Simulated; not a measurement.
# Cs2La2Cd2Te6, a composed functional: a self-consistent calculation at fixed positions

Program: an electronic-structure code (development build), plane waves with its own PAW datasets. The cell is a slab in vacuum. It was generated, and needn't be a real material.

## Input

Lengths are in Å, energies in eV and positions fractional. Keys for the starting density, mixing and convergence are left out.

```yaml
crystal:
  lattice:
    - [11.757187, 0.0, 0.0]
    - [-0.05303, -8.683731, 0.0]
    - [0.0, 0.0, 15.834182]
  atoms:
    - { symbol: Cs, position: [0.765555, 0.588483, 0.16228] }
    - { symbol: Cs, position: [0.257367, 0.512597, 0.028004] }
    - { symbol: La, position: [0.511501, 0.114249, 0.229427] }
    - { symbol: La, position: [0.012706, 0.103039, 0.229978] }
    - { symbol: Cd, position: [0.755853, 0.13108, 0.073199] }
    - { symbol: Cd, position: [0.256417, 0.948271, 0.111652] }
    - { symbol: Te, position: [0.761159, 0.014056, 0.247097] }
    - { symbol: Te, position: [0.262107, 0.217955, 0.212486] }
    - { symbol: Te, position: [0.550387, 0.274841, 0.06038] }
    - { symbol: Te, position: [0.051081, 0.800006, 0.127488] }
    - { symbol: Te, position: [0.449144, 0.784407, 0.122491] }
    - { symbol: Te, position: [0.937565, 0.28017, 0.051354] }
kpoints:
  mp_grid: { grid: [2, 2, 1], shift: [0.5, 0.0, 0.0] }
magnetization:
  spin_polarized: false
scf:
  occupations: { method: methfessel_paxton, width: 0.0617 }
  lower_state_search: "off"
hamiltonian:
  pseudopotentials: { kind: paw }
  xc: { exchange: r2scan, correlation: pbesol }
basis:
  ecutwfc: 500
```

## Result

- Free energy: -82532.9883 eV per cell, -6877.7490 eV per atom (its zero depends on the PAW datasets)
- Energy extrapolated to zero smearing: -82532.9883 eV per cell
- Valence electrons: 176
- k-points at the start of the run: 2
- Spin: not polarised

Electrons near each atom are the smooth valence density's integral over a sphere (radii in Å: Cs 1.40, La 1.40, Cd 1.40, Te 1.40). The spheres may overlap, only waves up to 11 Å⁻¹ are summed, and the values aren't ionic charges.

| Atom | Electrons |
|---|---|
| Cs 1 | 6.69 |
| Cs 2 | 6.69 |
| La 3 | 8.14 |
| La 4 | 8.12 |
| Cd 5 | 18.78 |
| Cd 6 | 18.72 |
| Te 7 | 14.24 |
| Te 8 | 14.24 |
| Te 9 | 14.17 |
| Te 10 | 14.16 |
| Te 11 | 14.14 |
| Te 12 | 14.20 |

Long-wave Fourier components of the smooth valence density, as its integral over the cell times exp(-iG·r), in electrons:

| h k l | d, Å | Re | Im |
|---|---|---|---|
| 0 0 1 | 15.834 | 104 | -115 |
| 1 0 0 | 11.757 | -0.18 | 0.94 |
| 1 0 1 | 9.439 | -2.21 | -0.86 |
| 1 0 -1 | 9.439 | 0.97 | -1.40 |
| 0 1 0 | 8.684 | 51.8 | -31.4 |
| 0 0 2 | 7.917 | -4.96 | -103 |
| 0 1 1 | 7.614 | 2.84 | -62.5 |
| 0 1 -1 | 7.614 | 32.8 | 28.1 |
| 1 -1 0 | 7.005 | -20.5 | 2.41 |
| 1 1 0 | 6.965 | 23.6 | 4.59 |
| 1 0 2 | 6.567 | -8.94 | 6.32 |
| 1 0 -2 | 6.567 | 7.93 | 3.04 |
| 1 -1 1 | 6.407 | -28.9 | 0.71 |
| 1 -1 -1 | 6.407 | -24.4 | -4.16 |

This state isn't known to be the ground state.
